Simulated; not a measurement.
# K2Zn2P2, PBE: a self-consistent calculation at fixed positions

Program: an electronic-structure code (development build), plane waves with its own PAW datasets. The cell is a known structure type with other elements put in, at an estimated volume. It was generated, and needn't be a real material.

## Input

Lengths are in Å, energies in eV and positions fractional. Keys for the starting density, mixing and convergence are left out.

```yaml
crystal:
  lattice:
    - [4.104926, 0.0, 0.0]
    - [-2.052463, 3.554973, 0.0]
    - [0.0, 0.0, 9.931398]
  atoms:
    - { symbol: K, position: [0.0, 0.0, 0.0] }
    - { symbol: K, position: [0.0, 0.0, 0.5] }
    - { symbol: Zn, position: [0.3333, 0.6667, 0.75] }
    - { symbol: Zn, position: [0.6666, 0.3333, 0.25] }
    - { symbol: P, position: [0.3333, 0.6667, 0.25] }
    - { symbol: P, position: [0.6666, 0.3333, 0.75] }
kpoints:
  mp_grid: { grid: [5, 5, 2], shift: [0.0, 0.0, 0.0] }
magnetization:
  spin_polarized: false
scf:
  occupations: { method: fermi_dirac }
  lower_state_search: "off"
hamiltonian:
  pseudopotentials: { kind: paw }
  xc: pbe
basis:
  ecutwfc: 420
```

## Result

- Free energy: -11227.7879 eV per cell, -1871.2980 eV per atom (its zero depends on the PAW datasets)
- Energy extrapolated to zero smearing: -11227.7875 eV per cell
- Valence electrons: 52
- k-points at the start of the run: 18
- Spin: not polarised

Electrons near each atom are the smooth valence density's integral over a sphere (radii in Å: K 1.40, Zn 1.40, P 1.39). The spheres may overlap, only waves up to 11 Å⁻¹ are summed, and the values aren't ionic charges.

| Atom | Electrons |
|---|---|
| K 1 | 7.86 |
| K 2 | 7.86 |
| Zn 3 | 11.39 |
| Zn 4 | 11.39 |
| P 5 | 4.51 |
| P 6 | 4.51 |

Long-wave Fourier components of the smooth valence density, as its integral over the cell times exp(-iG·r), in electrons:

| h k l | d, Å | Re | Im |
|---|---|---|---|
| 0 0 2 | 4.966 | -14.0 | 0.00 |
| 0 1 0 | 3.555 | -0.08 | 0.00 |
| 1 0 0 | 3.555 | -0.09 | 0.00 |
| 1 -1 0 | 3.555 | -0.09 | 0.00 |
| 0 1 1 | 3.347 | -11.4 | 0.00 |
| 0 1 -1 | 3.347 | 11.4 | 0.00 |
| 1 0 1 | 3.347 | 11.4 | 0.00 |
| 1 0 -1 | 3.347 | -11.4 | 0.00 |
| 1 -1 1 | 3.347 | -11.4 | 0.00 |
| 1 -1 -1 | 3.347 | 11.4 | 0.00 |
| 0 1 2 | 2.891 | 19.7 | 0.00 |
| 0 1 -2 | 2.891 | 19.7 | 0.00 |
| 1 0 2 | 2.891 | 19.7 | 0.00 |
| 1 0 -2 | 2.891 | 19.7 | 0.00 |

This state isn't known to be the ground state.
